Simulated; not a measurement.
# Rh2Zr4, HSE06: a self-consistent calculation at fixed positions

Program: an electronic-structure code (development build), plane waves with its own PAW datasets. The cell is a known structure type with other elements put in, at an estimated volume. It was generated, and needn't be a real material.

## Input

Lengths are in Å, energies in eV and positions fractional. Keys for the starting density, mixing and convergence are left out.

```yaml
crystal:
  lattice:
    - [-3.213932, 3.213932, 2.816783]
    - [3.213932, -3.213932, 2.816783]
    - [3.213932, 3.213932, -2.816783]
  atoms:
    - { symbol: Rh, position: [0.25, 0.25, 0.0] }
    - { symbol: Rh, position: [0.75, 0.75, 0.0] }
    - { symbol: Zr, position: [0.6728, 0.1728, 0.8456] }
    - { symbol: Zr, position: [0.1728, 0.3272, 0.5] }
    - { symbol: Zr, position: [0.3272, 0.8272, 0.1544] }
    - { symbol: Zr, position: [0.8272, 0.6728, 0.5] }
kpoints:
  mp_grid: { grid: [3, 3, 2], shift: [0, 0, 0] }
magnetization:
  spin_polarized: false
scf:
  occupations: { method: fermi_dirac }
hamiltonian:
  pseudopotentials: { kind: paw }
  xc: hse06
basis:
  ecutwfc: 420
```

## Result

The hybrid ran on the mesh above. Its free energy and density were then corrected to a 4×4×4 mesh, by adding the change that a PBE run showed between the two meshes.

- Free energy: -29557.4773 eV per cell, -4926.2462 eV per atom (its zero depends on the PAW datasets)
- Valence electrons: 82
- k-points at the start of the run: 8
- Spin: not polarised

Electrons near each atom are the smooth valence density's integral over a sphere (radii in Å: Rh 1.40, Zr 1.40). The spheres may overlap, only waves up to 11 Å⁻¹ are summed, and the values aren't ionic charges.

| Atom | Electrons |
|---|---|
| Rh 1 | 16.64 |
| Rh 2 | 16.64 |
| Zr 3 | 10.04 |
| Zr 4 | 10.04 |
| Zr 5 | 10.04 |
| Zr 6 | 10.04 |

Long-wave Fourier components of the smooth valence density, as its integral over the cell times exp(-iG·r), in electrons:

| h k l | d, Å | Re | Im |
|---|---|---|---|
| 0 0 1 | 4.545 | 20.2 | 0.00 |
| 1 -1 0 | 4.545 | 20.2 | 0.00 |
| 1 -1 1 | 3.214 | 8.36 | 0.00 |
| 1 -1 -1 | 3.214 | 8.36 | 0.00 |
| 1 1 -1 | 2.817 | 1.28 | 0.00 |
| 0 1 1 | 2.561 | 13.9 | 0.00 |
| 0 1 -2 | 2.561 | -13.9 | 0.00 |
| 1 0 1 | 2.561 | -13.9 | 0.00 |
| 1 0 -2 | 2.561 | 13.9 | 0.00 |
| 1 -2 0 | 2.561 | -13.9 | 0.00 |
| 1 -2 1 | 2.561 | 13.9 | 0.00 |
| 2 -1 0 | 2.561 | 13.9 | 0.00 |
| 2 -1 -1 | 2.561 | -13.9 | 0.00 |
| 0 2 -1 | 2.394 | -20.7 | 0.00 |

This state isn't known to be the ground state.
